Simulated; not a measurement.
# Ca2O10RbTa3, PBE: a self-consistent calculation at fixed positions

Program: an electronic-structure code (development build), plane waves with its own PAW datasets. The cell matches entry 1522042 of the Crystallography Open Database, at 1.013 times its volume per atom.

## Input

Lengths are in Å, energies in eV and positions fractional. Keys for the starting density, mixing and convergence are left out.

```yaml
crystal:
  lattice:
    - [3.873828, 0.0, 0.0]
    - [0.0, 3.873828, 0.0]
    - [0.0, 0.0, 15.108462]
  atoms:
    - { symbol: Ca, position: [0.5, 0.5, 0.146] }
    - { symbol: Ca, position: [0.5, 0.5, 0.854] }
    - { symbol: O, position: [0.0, 0.0, 0.404] }
    - { symbol: O, position: [0.0, 0.0, 0.596] }
    - { symbol: O, position: [0.0, 0.5, 0.264] }
    - { symbol: O, position: [0.5, 0.0, 0.264] }
    - { symbol: O, position: [0.0, 0.5, 0.736] }
    - { symbol: O, position: [0.5, 0.0, 0.736] }
    - { symbol: O, position: [0.0, 0.5, 0.0] }
    - { symbol: O, position: [0.5, 0.0, 0.0] }
    - { symbol: O, position: [0.0, 0.0, 0.122] }
    - { symbol: O, position: [0.0, 0.0, 0.878] }
    - { symbol: Rb, position: [0.5, 0.5, 0.5] }
    - { symbol: Ta, position: [0.0, 0.0, 0.0] }
    - { symbol: Ta, position: [0.0, 0.0, 0.2835] }
    - { symbol: Ta, position: [0.0, 0.0, 0.7165] }
kpoints:
  mp_grid: { grid: [5, 5, 2], shift: [0.0, 0.0, 0.0] }
magnetization:
  spin_polarized: false
scf:
  occupations: { method: methfessel_paxton, width: 0.0136 }
  lower_state_search: "off"
hamiltonian:
  pseudopotentials: { kind: paw }
  xc: pbe
basis:
  ecutwfc: 420
```

## Result

- Free energy: -42392.3155 eV per cell, -2649.5197 eV per atom (its zero depends on the PAW datasets)
- Energy extrapolated to zero smearing: -42392.3155 eV per cell
- Valence electrons: 128
- k-points at the start of the run: 12
- Spin: not polarised

Electrons near each atom are the smooth valence density's integral over a sphere (radii in Å: Ca 1.40, O 0.95, Rb 1.40, Ta 1.40). The spheres may overlap, only waves up to 11 Å⁻¹ are summed, and the values aren't ionic charges.

| Atom | Electrons |
|---|---|
| Ca 1 | 8.34 |
| Ca 2 | 8.34 |
| O 3 | 5.69 |
| O 4 | 5.69 |
| O 5 | 5.83 |
| O 6 | 5.83 |
| O 7 | 5.83 |
| O 8 | 5.83 |
| O 9 | 5.86 |
| O 10 | 5.86 |
| O 11 | 5.80 |
| O 12 | 5.80 |
| Rb 13 | 7.45 |
| Ta 14 | 12.75 |
| Ta 15 | 12.16 |
| Ta 16 | 12.16 |

Long-wave Fourier components of the smooth valence density, as its integral over the cell times exp(-iG·r), in electrons:

| h k l | d, Å | Re | Im |
|---|---|---|---|
| 0 0 1 | 15.108 | 18.9 | 0.00 |
| 0 0 2 | 7.554 | -12.8 | 0.00 |
| 0 0 3 | 5.036 | 12.4 | 0.00 |
| 0 1 0 | 3.874 | 26.4 | 0.00 |
| 1 0 0 | 3.874 | 26.4 | 0.00 |
| 0 0 4 | 3.777 | 24.1 | 0.00 |
| 0 1 1 | 3.752 | 0.94 | 0.00 |
| 0 1 -1 | 3.752 | 0.94 | 0.00 |
| 1 0 1 | 3.752 | 0.94 | 0.00 |
| 1 0 -1 | 3.752 | 0.94 | 0.00 |
| 0 1 2 | 3.447 | -3.83 | 0.00 |
| 0 1 -2 | 3.447 | -3.83 | 0.00 |
| 1 0 2 | 3.447 | -3.83 | 0.00 |
| 1 0 -2 | 3.447 | -3.83 | 0.00 |

This state isn't known to be the ground state.
